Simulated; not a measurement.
# PtDy2Si4Re6, PBE: a self-consistent calculation at fixed positions

Program: an electronic-structure code (development build), plane waves with its own PAW datasets. The cell is a known structure type with other elements put in, then strained and with its atoms displaced. It was generated, and needn't be a real material.

## Input

Lengths are in Å, energies in eV and positions fractional. Keys for the starting density, mixing and convergence are left out.

```yaml
crystal:
  lattice:
    - [2.017404, 3.510843, -0.019956]
    - [-2.03237, 3.519483, 0.031286]
    - [-0.203431, -2.316834, 17.228346]
  atoms:
    - { symbol: Pt, position: [0.025805, 0.985978, 0.999984] }
    - { symbol: Dy, position: [0.436402, 0.44527, 0.303114] }
    - { symbol: Dy, position: [0.550548, 0.559873, 0.697717] }
    - { symbol: Si, position: [0.148508, 0.13839, 0.406462] }
    - { symbol: Si, position: [0.864427, 0.867477, 0.594806] }
    - { symbol: Si, position: [0.727716, 0.744365, 0.203904] }
    - { symbol: Si, position: [0.255495, 0.262083, 0.797044] }
    - { symbol: Re, position: [0.814529, 0.81733, 0.445611] }
    - { symbol: Re, position: [0.190037, 0.191964, 0.555675] }
    - { symbol: Re, position: [0.684783, 0.669907, 0.045897] }
    - { symbol: Re, position: [0.331932, 0.30977, 0.954184] }
    - { symbol: Re, position: [0.061181, 0.03847, 0.152147] }
    - { symbol: Re, position: [0.972763, 0.929107, 0.846902] }
kpoints:
  mp_grid: { grid: [5, 5, 1], shift: [0.0, 0.5, 0.5] }
magnetization:
  spin_polarized: false
scf:
  occupations: { method: fermi_dirac }
  lower_state_search: "off"
hamiltonian:
  pseudopotentials: { kind: paw }
  xc: pbe
basis:
  ecutwfc: 420
```

## Result

- Free energy: -101474.9465 eV per cell, -7805.7651 eV per atom (its zero depends on the PAW datasets)
- Energy extrapolated to zero smearing: -101474.0298 eV per cell
- Valence electrons: 164
- k-points at the start of the run: 13
- Spin: not polarised

Electrons near each atom are the smooth valence density's integral over a sphere (radii in Å: Pt 1.40, Dy 1.40, Si 1.40, Re 1.40). The spheres may overlap, only waves up to 11 Å⁻¹ are summed, and the values aren't ionic charges.

| Atom | Electrons |
|---|---|
| Pt 1 | 17.94 |
| Dy 2 | 17.92 |
| Dy 3 | 17.92 |
| Si 4 | 3.90 |
| Si 5 | 3.89 |
| Si 6 | 3.70 |
| Si 7 | 3.72 |
| Re 8 | 13.64 |
| Re 9 | 13.64 |
| Re 10 | 13.88 |
| Re 11 | 13.87 |
| Re 12 | 13.58 |
| Re 13 | 13.59 |

Long-wave Fourier components of the smooth valence density, as its integral over the cell times exp(-iG·r), in electrons:

| h k l | d, Å | Re | Im |
|---|---|---|---|
| 0 0 1 | 17.228 | 18.1 | 0.21 |
| 0 0 2 | 8.614 | 19.3 | -0.07 |
| 0 0 3 | 5.743 | 20.3 | -0.27 |
| 0 0 4 | 4.307 | 16.1 | -0.32 |
| 0 1 0 | 3.512 | 5.04 | 2.58 |
| 1 1 -1 | 3.506 | 8.73 | -2.28 |
| 1 0 0 | 3.490 | 4.56 | -4.78 |
| 1 1 0 | 3.485 | 19.7 | -0.07 |
| 1 0 -1 | 3.480 | 15.4 | -2.19 |
| 0 1 -1 | 3.472 | 16.5 | 1.94 |
| 0 0 5 | 3.446 | -2.26 | 0.22 |
| 0 1 1 | 3.412 | 12.3 | 1.44 |
| 1 1 -2 | 3.389 | 8.04 | -0.80 |
| 1 0 1 | 3.363 | 12.9 | -2.13 |

This state isn't known to be the ground state.
